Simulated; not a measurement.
# Ca2Be2F8O4, PBE: a self-consistent calculation at fixed positions

Program: an electronic-structure code (development build), plane waves with its own PAW datasets. The cell is disordered. It was generated, and needn't be a real material.

## Input

Lengths are in Å, energies in eV and positions fractional. Keys for the starting density, mixing and convergence are left out.

```yaml
crystal:
  lattice:
    - [5.75881, -0.257825, 0.323587]
    - [-0.940737, 5.29723, 0.321408]
    - [0.731884, 0.486428, 7.502988]
  atoms:
    - { symbol: Ca, position: [0.300994, 0.302207, 0.564469] }
    - { symbol: Ca, position: [0.418267, 0.135883, 0.118792] }
    - { symbol: Be, position: [0.090617, 0.788351, 0.910908] }
    - { symbol: Be, position: [0.645884, 0.708265, 0.00357] }
    - { symbol: F, position: [0.922133, 0.256858, 0.334803] }
    - { symbol: F, position: [0.058937, 0.217493, 0.917874] }
    - { symbol: F, position: [0.611674, 0.797161, 0.517765] }
    - { symbol: F, position: [0.901904, 0.4233, 0.093742] }
    - { symbol: F, position: [0.341601, 0.535863, 0.874669] }
    - { symbol: F, position: [0.647631, 0.44764, 0.78806] }
    - { symbol: F, position: [0.897813, 0.986226, 0.126727] }
    - { symbol: F, position: [0.464414, 0.885985, 0.742674] }
    - { symbol: O, position: [0.848407, 0.961277, 0.744362] }
    - { symbol: O, position: [0.789091, 0.272949, 0.592711] }
    - { symbol: O, position: [0.157549, 0.603292, 0.220053] }
    - { symbol: O, position: [0.839764, 0.69783, 0.326349] }
kpoints:
  mp_grid: { grid: [3, 4, 3], shift: [0.5, 0.5, 0.5] }
magnetization:
  spin_polarized: false
scf:
  occupations: { method: fermi_dirac }
  lower_state_search: "off"
hamiltonian:
  pseudopotentials: { kind: paw }
  xc: pbe
basis:
  ecutwfc: 420
```

## Result

- Free energy: -12528.5724 eV per cell, -783.0358 eV per atom (its zero depends on the PAW datasets)
- Energy extrapolated to zero smearing: -12528.3643 eV per cell
- Valence electrons: 104
- k-points at the start of the run: 18
- Spin: not polarised

Electrons near each atom are the smooth valence density's integral over a sphere (radii in Å: Ca 1.40, Be 1.31, F 0.96, O 0.95). The spheres may overlap, only waves up to 11 Å⁻¹ are summed, and the values aren't ionic charges.

| Atom | Electrons |
|---|---|
| Ca 1 | 8.12 |
| Ca 2 | 8.18 |
| Be 3 | 1.07 |
| Be 4 | 1.08 |
| F 5 | 6.50 |
| F 6 | 6.56 |
| F 7 | 6.48 |
| F 8 | 6.57 |
| F 9 | 6.61 |
| F 10 | 6.55 |
| F 11 | 6.53 |
| F 12 | 6.58 |
| O 13 | 5.25 |
| O 14 | 5.14 |
| O 15 | 5.26 |
| O 16 | 5.12 |

Long-wave Fourier components of the smooth valence density, as its integral over the cell times exp(-iG·r), in electrons:

| h k l | d, Å | Re | Im |
|---|---|---|---|
| 0 0 1 | 7.393 | 6.65 | 4.42 |
| 1 0 0 | 5.550 | 5.18 | 9.92 |
| 0 1 0 | 5.210 | -3.08 | -11.8 |
| 1 0 1 | 4.872 | 8.79 | -27.0 |
| 0 1 1 | 4.577 | -0.54 | -2.89 |
| 1 -1 0 | 4.340 | 3.57 | 16.2 |
| 1 0 -1 | 4.103 | 6.11 | 11.0 |
| 0 1 -1 | 3.999 | -1.42 | -4.53 |
| 1 -1 1 | 3.776 | -9.32 | 5.31 |
| 1 -1 -1 | 3.711 | 4.99 | -11.6 |
| 0 0 2 | 3.697 | -7.59 | -7.37 |
| 1 1 0 | 3.420 | -4.65 | -5.24 |
| 1 1 1 | 3.376 | 11.9 | 10.2 |
| 1 0 2 | 3.364 | 0.65 | -1.01 |

This state isn't known to be the ground state.
